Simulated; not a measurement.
# HfGe6Fe6, a composed functional: a self-consistent calculation at fixed positions

Program: an electronic-structure code (development build), plane waves with its own PAW datasets. The cell is disordered. It was generated, and needn't be a real material.

## Input

Lengths are in Å, energies in eV and positions fractional. Keys for the starting density, mixing and convergence are left out.

```yaml
crystal:
  lattice:
    - [5.420045, -0.079897, -0.724875]
    - [0.617648, 5.93615, 1.252199]
    - [-1.436256, 1.263263, 6.586094]
  atoms:
    - { symbol: Hf, position: [0.971036, 0.608431, 0.958573] }
    - { symbol: Ge, position: [0.507508, 0.919907, 0.673399] }
    - { symbol: Ge, position: [0.256775, 0.18875, 0.292605] }
    - { symbol: Ge, position: [0.579815, 0.561364, 0.624124] }
    - { symbol: Ge, position: [0.162396, 0.703889, 0.617344] }
    - { symbol: Ge, position: [0.787695, 0.608061, 0.279404] }
    - { symbol: Ge, position: [0.732298, 0.938699, 0.373396] }
    - { symbol: Fe, position: [0.084699, 0.870972, 0.215493] }
    - { symbol: Fe, position: [0.627091, 0.197326, 0.976576] }
    - { symbol: Fe, position: [0.374074, 0.863185, 0.988762] }
    - { symbol: Fe, position: [0.240235, 0.323197, 0.580881] }
    - { symbol: Fe, position: [0.673613, 0.25953, 0.492233] }
    - { symbol: Fe, position: [0.015775, 0.216726, 0.855621] }
kpoints:
  mp_grid: { grid: [4, 3, 3], shift: [0.5, 0.5, 0.5] }
magnetization:
  spin_polarized: false
scf:
  occupations: { method: fermi_dirac }
  lower_state_search: "off"
hamiltonian:
  pseudopotentials: { kind: paw }
  xc: { exchange: r2scan, correlation: pbesol }
basis:
  ecutwfc: 500
```

## Result

- Free energy: -68521.1694 eV per cell, -5270.8592 eV per atom (its zero depends on the PAW datasets)
- Energy extrapolated to zero smearing: -68520.8717 eV per cell
- Valence electrons: 206
- k-points at the start of the run: 18
- Spin: not polarised

Electrons near each atom are the smooth valence density's integral over a sphere (radii in Å: Hf 1.40, Ge 1.40, Fe 1.40). The spheres may overlap, only waves up to 11 Å⁻¹ are summed, and the values aren't ionic charges.

| Atom | Electrons |
|---|---|
| Hf 1 | 24.08 |
| Ge 2 | 13.58 |
| Ge 3 | 13.35 |
| Ge 4 | 13.50 |
| Ge 5 | 13.47 |
| Ge 6 | 13.38 |
| Ge 7 | 13.39 |
| Fe 8 | 15.99 |
| Fe 9 | 15.54 |
| Fe 10 | 15.69 |
| Fe 11 | 15.90 |
| Fe 12 | 16.00 |
| Fe 13 | 15.71 |

Long-wave Fourier components of the smooth valence density, as its integral over the cell times exp(-iG·r), in electrons:

| h k l | d, Å | Re | Im |
|---|---|---|---|
| 0 0 1 | 5.919 | -2.20 | 7.70 |
| 0 1 0 | 5.581 | 4.39 | 3.95 |
| 0 1 1 | 5.236 | 13.4 | -3.44 |
| 1 0 0 | 5.040 | 7.32 | 1.69 |
| 1 0 -1 | 4.871 | 16.6 | 8.81 |
| 1 1 0 | 4.188 | -17.3 | 3.50 |
| 1 -1 -1 | 3.937 | -4.15 | 6.56 |
| 1 1 -1 | 3.451 | -14.7 | -13.0 |
| 0 1 -1 | 3.434 | -1.63 | 26.9 |
| 1 -1 0 | 3.412 | -20.7 | -21.3 |
| 1 1 1 | 3.388 | 3.85 | -8.77 |
| 1 0 1 | 3.268 | 31.7 | -12.6 |
| 0 1 2 | 3.195 | 5.57 | -2.33 |
| 1 -1 -2 | 3.159 | -42.2 | -0.06 |

This state isn't known to be the ground state.
